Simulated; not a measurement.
# C6Sc2Al6, r2SCAN: a self-consistent calculation at fixed positions

Program: an electronic-structure code (development build), plane waves with its own PAW datasets. The cell is strained, with displaced atoms. It was generated, and needn't be a real material.

## Input

Lengths are in Å, energies in eV and positions fractional. Keys for the starting density, mixing and convergence are left out.

```yaml
crystal:
  lattice:
    - [3.29628, -0.020118, -0.059254]
    - [-1.665562, 2.89092, 0.024574]
    - [-0.296287, -0.029175, 16.888499]
  atoms:
    - { symbol: C, position: [0.363466, 0.67731, 0.271968] }
    - { symbol: C, position: [0.706933, 0.38504, 0.752052] }
    - { symbol: C, position: [0.343648, 0.666126, 0.575492] }
    - { symbol: C, position: [0.648, 0.365807, 0.089936] }
    - { symbol: C, position: [0.291656, 0.661183, 0.924007] }
    - { symbol: C, position: [0.745213, 0.35802, 0.410794] }
    - { symbol: Sc, position: [0.019512, 0.999542, 0.004184] }
    - { symbol: Sc, position: [0.999156, 0.998246, 0.499885] }
    - { symbol: Al, position: [0.270864, 0.611757, 0.134289] }
    - { symbol: Al, position: [0.672101, 0.359799, 0.637519] }
    - { symbol: Al, position: [0.356889, 0.674884, 0.36391] }
    - { symbol: Al, position: [0.588917, 0.189105, 0.880867] }
    - { symbol: Al, position: [0.319099, 0.745284, 0.752655] }
    - { symbol: Al, position: [0.695678, 0.31146, 0.243376] }
kpoints:
  mp_grid: { grid: [6, 6, 1], shift: [0.0, 0.5, 0.5] }
magnetization:
  spin_polarized: false
scf:
  occupations: { method: fermi_dirac }
  lower_state_search: "off"
hamiltonian:
  pseudopotentials: { kind: paw }
  xc: r2scan
total_charge: 1
basis:
  ecutwfc: 500
```

## Result

- Free energy: -9043.6548 eV per cell, -645.9753 eV per atom (its zero depends on the PAW datasets)
- Energy extrapolated to zero smearing: -9043.6127 eV per cell
- Valence electrons: 63
- k-points at the start of the run: 18
- Spin: not polarised

Electrons near each atom are the smooth valence density's integral over a sphere (radii in Å: C 1.06, Sc 1.40, Al 1.40). The spheres may overlap, only waves up to 11 Å⁻¹ are summed, and the values aren't ionic charges.

| Atom | Electrons |
|---|---|
| C 1 | 4.30 |
| C 2 | 4.19 |
| C 3 | 3.78 |
| C 4 | 3.92 |
| C 5 | 4.01 |
| C 6 | 3.82 |
| Sc 7 | 9.84 |
| Sc 8 | 9.78 |
| Al 9 | 2.81 |
| Al 10 | 2.65 |
| Al 11 | 3.69 |
| Al 12 | 2.98 |
| Al 13 | 3.19 |
| Al 14 | 2.90 |

Long-wave Fourier components of the smooth valence density, as its integral over the cell times exp(-iG·r), in electrons:

| h k l | d, Å | Re | Im |
|---|---|---|---|
| 0 0 1 | 16.880 | -0.10 | -1.03 |
| 0 0 2 | 8.440 | 14.7 | 0.56 |
| 0 0 3 | 5.627 | 1.39 | -0.71 |
| 0 0 4 | 4.220 | 13.5 | -2.07 |
| 0 0 5 | 3.376 | -2.09 | 2.12 |
| 0 1 0 | 2.881 | 2.89 | 1.23 |
| 1 -1 0 | 2.875 | 3.45 | -0.68 |
| 1 -1 -1 | 2.848 | -0.67 | -1.63 |
| 1 0 0 | 2.845 | 5.32 | -0.38 |
| 0 1 -1 | 2.841 | -0.04 | -0.44 |
| 0 1 1 | 2.838 | 0.40 | -0.36 |
| 1 -1 1 | 2.821 | 1.52 | -2.41 |
| 1 0 -1 | 2.821 | -0.18 | -1.82 |
| 0 0 6 | 2.813 | -1.76 | 1.11 |

This state isn't known to be the ground state.
